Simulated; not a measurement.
# SbNaF6, r2SCAN: a self-consistent calculation at fixed positions

Program: an electronic-structure code (development build), plane waves with its own PAW datasets. The cell is a known structure type with other elements put in, at an estimated volume, with no exact symmetry. It was generated, and needn't be a real material.

## Input

Lengths are in Å, energies in eV and positions fractional. Keys for the starting density, mixing and convergence are left out.

```yaml
crystal:
  lattice:
    - [0.07290731, 4.21596609, 4.21193632]
    - [4.24417946, 0.03619666, 4.24864697]
    - [4.22360474, 4.23210202, 0.05677138]
  atoms:
    - { symbol: Sb, position: [0.009301, 0.997912, 0.990974] }
    - { symbol: Na, position: [0.507086, 0.497648, 0.498172] }
    - { symbol: F, position: [0.803702, 0.213963, 0.219496] }
    - { symbol: F, position: [0.219215, 0.787106, 0.233568] }
    - { symbol: F, position: [0.215436, 0.783808, 0.773333] }
    - { symbol: F, position: [0.768023, 0.216761, 0.797783] }
    - { symbol: F, position: [0.20909, 0.230762, 0.791443] }
    - { symbol: F, position: [0.753625, 0.784046, 0.240097] }
kpoints:
  mp_grid: { grid: [4, 4, 4], shift: [0.5, 0.5, 0.0] }
magnetization:
  spin_polarized: false
scf:
  occupations: { method: fermi_dirac, width: 0.0323 }
  lower_state_search: "off"
hamiltonian:
  pseudopotentials: { kind: paw }
  xc: r2scan
basis:
  ecutwfc: 500
```

## Result

- Free energy: -12850.2093 eV per cell, -1606.2762 eV per atom (its zero depends on the PAW datasets)
- Energy extrapolated to zero smearing: -12850.2093 eV per cell
- Valence electrons: 66
- k-points at the start of the run: 32
- Spin: not polarised

Electrons near each atom are the smooth valence density's integral over a sphere (radii in Å: Sb 1.40, Na 1.40, F 0.96). The spheres may overlap, only waves up to 11 Å⁻¹ are summed, and the values aren't ionic charges.

| Atom | Electrons |
|---|---|
| Sb 1 | 14.63 |
| Na 2 | 8.27 |
| F 3 | 6.80 |
| F 4 | 6.77 |
| F 5 | 6.82 |
| F 6 | 6.81 |
| F 7 | 6.82 |
| F 8 | 6.75 |

Long-wave Fourier components of the smooth valence density, as its integral over the cell times exp(-iG·r), in electrons:

| h k l | d, Å | Re | Im |
|---|---|---|---|
| 1 1 1 | 4.916 | 8.75 | 0.01 |
| 0 1 0 | 4.860 | 11.5 | -0.08 |
| 0 0 1 | 4.828 | 10.5 | 0.03 |
| 1 0 0 | 4.803 | 10.9 | -0.16 |
| 1 0 1 | 4.206 | 31.2 | 0.18 |
| 1 1 0 | 4.201 | 31.0 | -1.86 |
| 0 1 1 | 4.196 | 31.2 | -2.64 |
| 1 2 1 | 3.002 | 5.33 | 0.31 |
| 1 1 2 | 2.989 | 5.32 | 0.98 |
| 2 1 1 | 2.979 | 4.95 | -2.42 |
| 0 1 -1 | 2.966 | 5.81 | -1.94 |
| 1 -1 0 | 2.952 | 6.17 | 0.89 |
| 1 0 -1 | 2.937 | 5.86 | -1.28 |
| 1 2 2 | 2.557 | -0.79 | 0.10 |

This state isn't known to be the ground state.
